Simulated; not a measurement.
# KTe2Y, r2SCAN: a self-consistent calculation at fixed positions

Program: an electronic-structure code (development build), plane waves with its own PAW datasets. The cell is a known structure type with other elements put in, then strained and with its atoms displaced. It was generated, and needn't be a real material.

## Input

Lengths are in Å, energies in eV and positions fractional. Keys for the starting density, mixing and convergence are left out.

```yaml
crystal:
  lattice:
    - [2.403953, 4.117059, 0.087675]
    - [-2.244116, 4.024776, 0.15455]
    - [-2.41401, 1.554693, 8.20331]
  atoms:
    - { symbol: K, position: [0.512731, 0.952861, 0.499495] }
    - { symbol: Te, position: [0.280744, 0.490212, 0.769084] }
    - { symbol: Te, position: [0.732001, 0.514353, 0.232452] }
    - { symbol: "Y", position: [0.969556, 0.991699, 0.990807] }
kpoints:
  mp_grid: { grid: [5, 5, 3], shift: [0.5, 0.0, 0.0] }
magnetization:
  spin_polarized: false
scf:
  occupations: { method: fermi_dirac }
  lower_state_search: "off"
hamiltonian:
  pseudopotentials: { kind: paw }
  xc: r2scan
basis:
  ecutwfc: 500
```

## Result

- Free energy: -19398.0408 eV per cell, -4849.5102 eV per atom (its zero depends on the PAW datasets)
- Energy extrapolated to zero smearing: -19398.0408 eV per cell
- Valence electrons: 52
- k-points at the start of the run: 38
- Spin: not polarised

Electrons near each atom are the smooth valence density's integral over a sphere (radii in Å: K 1.40, Te 1.40, Y 1.40). The spheres may overlap, only waves up to 11 Å⁻¹ are summed, and the values aren't ionic charges.

| Atom | Electrons |
|---|---|
| K 1 | 7.84 |
| Te 2 | 14.19 |
| Te 3 | 14.16 |
| Y 4 | 8.58 |

Long-wave Fourier components of the smooth valence density, as its integral over the cell times exp(-iG·r), in electrons:

| h k l | d, Å | Re | Im |
|---|---|---|---|
| 0 0 1 | 8.116 | 4.86 | 0.47 |
| 0 0 2 | 4.058 | -9.95 | 1.04 |
| 1 0 0 | 4.050 | -3.20 | 1.93 |
| 1 1 0 | 3.969 | 2.21 | 0.20 |
| 0 1 1 | 3.946 | -0.22 | -1.08 |
| 1 1 1 | 3.926 | -10.3 | 4.68 |
| 1 0 -1 | 3.885 | -10.4 | 1.20 |
| 0 1 0 | 3.708 | -10.2 | 2.39 |
| 1 0 1 | 3.409 | 31.4 | 0.10 |
| 0 1 2 | 3.409 | 31.8 | 2.14 |
| 1 1 -1 | 3.289 | 31.2 | 1.17 |
| 1 1 2 | 3.217 | -6.11 | 1.19 |
| 1 0 -2 | 3.133 | -1.39 | 0.94 |
| 0 1 -1 | 2.993 | -3.28 | -1.44 |

This state isn't known to be the ground state.
